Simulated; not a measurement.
# Os6K2Se4, PBE: a self-consistent calculation at fixed positions

Program: an electronic-structure code (development build), plane waves with its own PAW datasets. The cell is a known structure type with other elements put in, then strained and with its atoms displaced. It was generated, and needn't be a real material.

## Input

Lengths are in Å, energies in eV and positions fractional. Keys for the starting density, mixing and convergence are left out.

```yaml
crystal:
  lattice:
    - [0.173445, 4.136469, 0.010474]
    - [7.99228, -1.739661, 0.003194]
    - [3.666917, 0.13058, -7.668894]
  atoms:
    - { symbol: Os, position: [0.681618, 0.388087, 0.550421] }
    - { symbol: Os, position: [0.295281, 0.615633, 0.438888] }
    - { symbol: K, position: [0.118401, 0.283868, 0.936513] }
    - { symbol: K, position: [0.879396, 0.713383, 0.041129] }
    - { symbol: Os, position: [0.581273, 0.175627, 0.350001] }
    - { symbol: Os, position: [0.361414, 0.801728, 0.651511] }
    - { symbol: Se, position: [0.517951, 0.038839, 0.785262] }
    - { symbol: Se, position: [0.495352, 0.967542, 0.212012] }
    - { symbol: Se, position: [0.18039, 0.400346, 0.298816] }
    - { symbol: Se, position: [0.845138, 0.606611, 0.710139] }
    - { symbol: Os, position: [0.036657, 0.113823, 0.60261] }
    - { symbol: Os, position: [0.961948, 0.908566, 0.393631] }
kpoints:
  mp_grid: { grid: [5, 3, 3], shift: [0.5, 0.0, 0.5] }
magnetization:
  spin_polarized: false
scf:
  occupations: { method: fermi_dirac }
  lower_state_search: "off"
hamiltonian:
  pseudopotentials: { kind: paw }
  xc: pbe
basis:
  ecutwfc: 420
```

## Result

- Free energy: -93254.3975 eV per cell, -7771.1998 eV per atom (its zero depends on the PAW datasets)
- Energy extrapolated to zero smearing: -93254.2044 eV per cell
- Valence electrons: 178
- k-points at the start of the run: 23
- Spin: not polarised

Electrons near each atom are the smooth valence density's integral over a sphere (radii in Å: Os 1.40, K 1.40, Se 1.40). The spheres may overlap, only waves up to 11 Å⁻¹ are summed, and the values aren't ionic charges.

| Atom | Electrons |
|---|---|
| Os 1 | 14.72 |
| Os 2 | 14.76 |
| K 3 | 7.86 |
| K 4 | 7.87 |
| Os 5 | 14.76 |
| Os 6 | 14.80 |
| Se 7 | 15.24 |
| Se 8 | 15.31 |
| Se 9 | 15.16 |
| Se 10 | 15.23 |
| Os 11 | 14.79 |
| Os 12 | 14.78 |

Long-wave Fourier components of the smooth valence density, as its integral over the cell times exp(-iG·r), in electrons:

| h k l | d, Å | Re | Im |
|---|---|---|---|
| 0 0 1 | 7.673 | -53.7 | 0.25 |
| 0 1 0 | 7.276 | 14.1 | -0.66 |
| 0 1 1 | 6.988 | -4.69 | -0.32 |
| 0 1 -1 | 4.416 | 14.5 | 2.98 |
| 0 1 2 | 4.224 | -3.85 | -0.93 |
| 1 0 0 | 4.052 | -6.69 | -3.60 |
| 0 2 1 | 4.024 | 18.4 | -4.84 |
| 1 -1 0 | 3.892 | -22.3 | -0.97 |
| 0 0 2 | 3.836 | -18.3 | 3.49 |
| 1 0 1 | 3.766 | -12.7 | 7.19 |
| 1 -1 -1 | 3.652 | -15.1 | 1.91 |
| 0 2 0 | 3.638 | 11.8 | -4.46 |
| 0 2 2 | 3.494 | -26.4 | 5.62 |
| 1 0 -1 | 3.424 | 11.0 | -0.59 |

This state isn't known to be the ground state.
